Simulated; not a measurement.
# N2La2, a composed functional with spin-orbit coupling: a self-consistent calculation at fixed positions

Program: an electronic-structure code (development build), plane waves with its own PAW datasets. The cell is strained, with displaced atoms. It was generated, and needn't be a real material.

## Input

Lengths are in Å, energies in eV and positions fractional. Keys for the starting density, mixing and convergence are left out.

```yaml
crystal:
  lattice:
    - [-2.624454, -0.032876, 2.629569]
    - [2.653243, -0.005145, 2.658358]
    - [0.027731, 5.2063, -0.038021]
  atoms:
    - { symbol: "N", position: [0.039141, 0.989525, 0.463493] }
    - { symbol: "N", position: [0.488288, 0.500128, 0.026533] }
    - { symbol: La, position: [0.965785, 0.983289, 0.00509] }
    - { symbol: La, position: [0.470927, 0.4904, 0.479905] }
kpoints:
  mp_grid: { grid: [3, 3, 2], shift: [0, 0, 0] }
magnetization:
  noncollinear: true
  spin_orbit: true
scf:
  occupations: { method: fermi_dirac }
hamiltonian:
  pseudopotentials: { kind: paw_fr }
  xc: { exchange: pbesol, correlation: pbesol, exx: { coeff: 0.371 } }
basis:
  ecutwfc: 420
```

## Result

The hybrid ran on the mesh above. Its free energy and density were then corrected to a 5×5×4 mesh, by adding the change that a PBEsol run showed between the two meshes.

- Free energy: -13163.9855 eV per cell, -3290.9964 eV per atom (its zero depends on the PAW datasets)
- Valence electrons: 32
- k-points at the start of the run: 10
- Spin: spinor wavefunctions, with every site's spin moment under 0.01 μB

Electrons near each atom are the smooth valence density's integral over a sphere (radii in Å: N 1.02, La 1.40). The spheres may overlap, only waves up to 11 Å⁻¹ are summed, and the values aren't ionic charges.

| Atom | Electrons |
|---|---|
| N 1 | 4.82 |
| N 2 | 4.82 |
| La 3 | 8.24 |
| La 4 | 8.29 |

Long-wave Fourier components of the smooth valence density, as its integral over the cell times exp(-iG·r), in electrons:

| h k l | d, Å | Re | Im |
|---|---|---|---|
| 0 0 1 | 5.206 | 0.11 | -3.08 |
| 0 1 0 | 3.756 | -0.04 | 0.53 |
| 1 0 0 | 3.715 | -0.18 | -1.17 |
| 0 1 -1 | 3.050 | 1.08 | 0.28 |
| 1 0 -1 | 3.050 | 1.39 | 2.07 |
| 0 1 1 | 3.042 | 1.13 | 0.62 |
| 1 0 1 | 2.999 | 0.68 | 2.37 |
| 1 1 0 | 2.644 | 12.4 | 1.37 |
| 1 -1 0 | 2.639 | 12.5 | -0.04 |
| 0 0 2 | 2.603 | 11.7 | 0.93 |
| 1 1 -1 | 2.371 | 0.03 | 2.23 |
| 1 -1 -1 | 2.364 | 0.29 | 2.35 |
| 1 -1 1 | 2.344 | 0.06 | -0.33 |
| 1 1 1 | 2.343 | 0.03 | -0.49 |

This state isn't known to be the ground state.
